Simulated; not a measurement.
# Zr4Pd2Ca8, BLYP: a self-consistent calculation at fixed positions

Program: an electronic-structure code (development build), plane waves with its own PAW datasets. The cell is a known structure type with other elements put in, at an estimated volume. It was generated, and needn't be a real material.

## Input

Lengths are in Å, energies in eV and positions fractional. Keys for the starting density, mixing and convergence are left out.

```yaml
crystal:
  lattice:
    - [0.0, 5.55429146, 5.55429146]
    - [5.55429146, 0.0, 5.55429146]
    - [5.55429146, 5.55429146, 0.0]
  atoms:
    - { symbol: Zr, position: [0.625, 0.625, 0.625] }
    - { symbol: Zr, position: [0.125, 0.625, 0.625] }
    - { symbol: Zr, position: [0.625, 0.625, 0.125] }
    - { symbol: Zr, position: [0.625, 0.125, 0.625] }
    - { symbol: Pd, position: [0.0, 0.0, 0.0] }
    - { symbol: Pd, position: [0.25, 0.25, 0.25] }
    - { symbol: Ca, position: [0.375, 0.375, 0.375] }
    - { symbol: Ca, position: [0.375, 0.875, 0.875] }
    - { symbol: Ca, position: [0.375, 0.375, 0.875] }
    - { symbol: Ca, position: [0.875, 0.375, 0.875] }
    - { symbol: Ca, position: [0.875, 0.375, 0.375] }
    - { symbol: Ca, position: [0.875, 0.875, 0.875] }
    - { symbol: Ca, position: [0.375, 0.875, 0.375] }
    - { symbol: Ca, position: [0.875, 0.875, 0.375] }
kpoints:
  mp_grid: { grid: [3, 3, 3], shift: [0.0, 0.0, 0.0] }
magnetization:
  spin_polarized: false
scf:
  occupations: { method: gaussian, width: 0.0226 }
  lower_state_search: "off"
hamiltonian:
  pseudopotentials: { kind: paw }
  xc: blyp
basis:
  ecutwfc: 420
```

## Result

- Free energy: -45324.1973 eV per cell, -3237.4427 eV per atom (its zero depends on the PAW datasets)
- Energy extrapolated to zero smearing: -45324.1946 eV per cell
- Valence electrons: 164
- k-points at the start of the run: 4
- Spin: not polarised

Electrons near each atom are the smooth valence density's integral over a sphere (radii in Å: Zr 1.40, Pd 1.40, Ca 1.40). The spheres may overlap, only waves up to 11 Å⁻¹ are summed, and the values aren't ionic charges.

| Atom | Electrons |
|---|---|
| Zr 1 | 10.30 |
| Zr 2 | 10.30 |
| Zr 3 | 10.30 |
| Zr 4 | 10.30 |
| Pd 5 | 17.60 |
| Pd 6 | 17.60 |
| Ca 7 | 8.89 |
| Ca 8 | 8.89 |
| Ca 9 | 8.89 |
| Ca 10 | 8.89 |
| Ca 11 | 8.89 |
| Ca 12 | 8.89 |
| Ca 13 | 8.89 |
| Ca 14 | 8.89 |

Long-wave Fourier components of the smooth valence density, as its integral over the cell times exp(-iG·r), in electrons:

| h k l | d, Å | Re | Im |
|---|---|---|---|
| 0 1 0 | 6.413 | 1.99 | -1.99 |
| 1 0 0 | 6.413 | 1.99 | -1.99 |
| 1 1 1 | 6.413 | 1.99 | 1.99 |
| 0 0 1 | 6.413 | 1.99 | -1.99 |
| 1 2 1 | 3.928 | 27.9 | 0.00 |
| 1 -1 0 | 3.928 | 27.9 | 0.00 |
| 2 1 1 | 3.928 | 27.9 | 0.00 |
| 1 1 2 | 3.928 | 27.9 | 0.00 |
| 0 1 -1 | 3.928 | 27.9 | 0.00 |
| 1 0 -1 | 3.928 | 27.9 | 0.00 |
| 0 2 1 | 3.349 | 22.1 | 22.1 |
| 1 1 -1 | 3.349 | 22.1 | -22.1 |
| 1 2 0 | 3.349 | 22.1 | 22.1 |
| 1 2 2 | 3.349 | 22.1 | -22.1 |

This state isn't known to be the ground state.
